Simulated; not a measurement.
# Ag4O8Fe4, PBE: a self-consistent calculation at fixed positions

Program: an electronic-structure code (development build), plane waves with its own PAW datasets. The cell is disordered. It was generated, and needn't be a real material.

## Input

Lengths are in Å, energies in eV and positions fractional. Keys for the starting density, mixing and convergence are left out.

```yaml
crystal:
  lattice:
    - [5.743778, -0.530339, -0.832728]
    - [-0.288705, 6.444423, -0.018145]
    - [0.816447, 1.379719, 5.441057]
  atoms:
    - { symbol: Ag, position: [0.244291, 0.467914, 0.257422] }
    - { symbol: Ag, position: [0.331677, 0.768771, 0.540962] }
    - { symbol: Ag, position: [0.024637, 0.125207, 0.614694] }
    - { symbol: Ag, position: [0.560393, 0.083186, 0.747491] }
    - { symbol: O, position: [0.922141, 0.422107, 0.024646] }
    - { symbol: O, position: [0.595641, 0.809104, 0.209317] }
    - { symbol: O, position: [0.946769, 0.706136, 0.627335] }
    - { symbol: O, position: [0.634205, 0.283424, 0.0329] }
    - { symbol: O, position: [0.782993, 0.277143, 0.31243] }
    - { symbol: O, position: [0.63766, 0.013099, 0.37374] }
    - { symbol: O, position: [0.200057, 0.863998, 0.870964] }
    - { symbol: O, position: [0.0072, 0.766953, 0.125126] }
    - { symbol: Fe, position: [0.680393, 0.666595, 0.910062] }
    - { symbol: Fe, position: [0.659886, 0.514612, 0.485668] }
    - { symbol: Fe, position: [0.323198, 0.393987, 0.819068] }
    - { symbol: Fe, position: [0.281679, 0.052276, 0.145523] }
kpoints:
  mp_grid: { grid: [3, 3, 3], shift: [0.5, 0.5, 0.5] }
magnetization:
  spin_polarized: false
scf:
  occupations: { method: fermi_dirac }
  lower_state_search: "off"
hamiltonian:
  pseudopotentials: { kind: paw }
  xc: pbe
basis:
  ecutwfc: 420
```

## Result

- Free energy: -52789.5976 eV per cell, -3299.3498 eV per atom (its zero depends on the PAW datasets)
- Energy extrapolated to zero smearing: -52789.1473 eV per cell
- Valence electrons: 188
- k-points at the start of the run: 14
- Spin: not polarised

Electrons near each atom are the smooth valence density's integral over a sphere (radii in Å: Ag 1.40, O 0.95, Fe 1.40). The spheres may overlap, only waves up to 11 Å⁻¹ are summed, and the values aren't ionic charges.

| Atom | Electrons |
|---|---|
| Ag 1 | 18.00 |
| Ag 2 | 18.19 |
| Ag 3 | 17.96 |
| Ag 4 | 18.09 |
| O 5 | 5.37 |
| O 6 | 5.40 |
| O 7 | 5.40 |
| O 8 | 5.41 |
| O 9 | 5.40 |
| O 10 | 5.40 |
| O 11 | 5.41 |
| O 12 | 5.34 |
| Fe 13 | 15.21 |
| Fe 14 | 15.25 |
| Fe 15 | 15.40 |
| Fe 16 | 15.22 |

Long-wave Fourier components of the smooth valence density, as its integral over the cell times exp(-iG·r), in electrons:

| h k l | d, Å | Re | Im |
|---|---|---|---|
| 0 1 0 | 6.215 | -4.12 | -0.47 |
| 1 0 0 | 5.774 | -23.0 | -14.0 |
| 0 0 1 | 5.514 | -7.07 | 11.1 |
| 0 1 1 | 4.707 | -1.67 | 6.70 |
| 1 -1 0 | 4.546 | 3.20 | -1.11 |
| 1 0 1 | 4.018 | -9.52 | -6.97 |
| 1 1 0 | 3.973 | -1.13 | -10.3 |
| 1 0 -1 | 3.959 | 4.90 | 4.47 |
| 1 -1 -1 | 3.819 | 4.48 | -24.9 |
| 0 1 -1 | 3.716 | -4.10 | -14.9 |
| 1 1 1 | 3.499 | -29.4 | 14.7 |
| 1 -1 1 | 3.262 | 10.7 | -7.74 |
| 0 2 0 | 3.108 | 9.84 | -11.8 |
| 0 2 1 | 3.027 | 14.4 | -1.19 |

This state isn't known to be the ground state.
